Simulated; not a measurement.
# Sb2Mn2Sn, r2SCAN: a self-consistent calculation at fixed positions

Program: an electronic-structure code (development build), plane waves with its own PAW datasets. The cell is a known structure type with other elements put in, at an estimated volume. It was generated, and needn't be a real material.

## Input

Lengths are in Å, energies in eV and positions fractional. Keys for the starting density, mixing and convergence are left out.

```yaml
crystal:
  lattice:
    - [4.457946, 0.0, 0.0]
    - [-2.228973, 3.860699, 0.0]
    - [0.0, 0.0, 7.472182]
  atoms:
    - { symbol: Sb, position: [0.3333, 0.6667, 0.26] }
    - { symbol: Sb, position: [0.6667, 0.3333, 0.74] }
    - { symbol: Mn, position: [0.3333, 0.6667, 0.62] }
    - { symbol: Mn, position: [0.6667, 0.3333, 0.38] }
    - { symbol: Sn, position: [0.0, 0.0, 0.0] }
kpoints:
  mp_grid: { grid: [5, 5, 3], shift: [0.0, 0.0, 0.0] }
magnetization:
  spin_polarized: false
scf:
  occupations: { method: fermi_dirac }
  lower_state_search: "off"
hamiltonian:
  pseudopotentials: { kind: paw }
  xc: r2scan
basis:
  ecutwfc: 500
```

## Result

- Free energy: -26839.8085 eV per cell, -5367.9617 eV per atom (its zero depends on the PAW datasets)
- Energy extrapolated to zero smearing: -26839.6421 eV per cell
- Valence electrons: 74
- k-points at the start of the run: 24
- Spin: not polarised

Electrons near each atom are the smooth valence density's integral over a sphere (radii in Å: Sb 1.40, Mn 1.40, Sn 1.40). The spheres may overlap, only waves up to 11 Å⁻¹ are summed, and the values aren't ionic charges.

| Atom | Electrons |
|---|---|
| Sb 1 | 13.18 |
| Sb 2 | 13.18 |
| Mn 3 | 14.19 |
| Mn 4 | 14.19 |
| Sn 5 | 12.02 |

Long-wave Fourier components of the smooth valence density, as its integral over the cell times exp(-iG·r), in electrons:

| h k l | d, Å | Re | Im |
|---|---|---|---|
| 0 0 1 | 7.472 | -9.64 | 0.00 |
| 0 1 0 | 3.861 | -12.7 | 0.00 |
| 1 0 0 | 3.861 | -12.7 | 0.00 |
| 1 -1 0 | 3.861 | -12.7 | 0.00 |
| 0 0 2 | 3.736 | -9.60 | 0.00 |
| 1 0 1 | 3.430 | 14.0 | 0.00 |
| 1 0 -1 | 3.430 | 21.5 | 0.00 |
| 0 1 1 | 3.430 | 21.5 | 0.00 |
| 0 1 -1 | 3.430 | 14.0 | 0.00 |
| 1 -1 1 | 3.430 | 21.5 | 0.00 |
| 1 -1 -1 | 3.430 | 14.0 | 0.00 |
| 0 1 2 | 2.685 | 29.6 | 0.00 |
| 0 1 -2 | 2.685 | -0.17 | 0.00 |
| 1 0 2 | 2.685 | -0.17 | 0.00 |

This state isn't known to be the ground state.
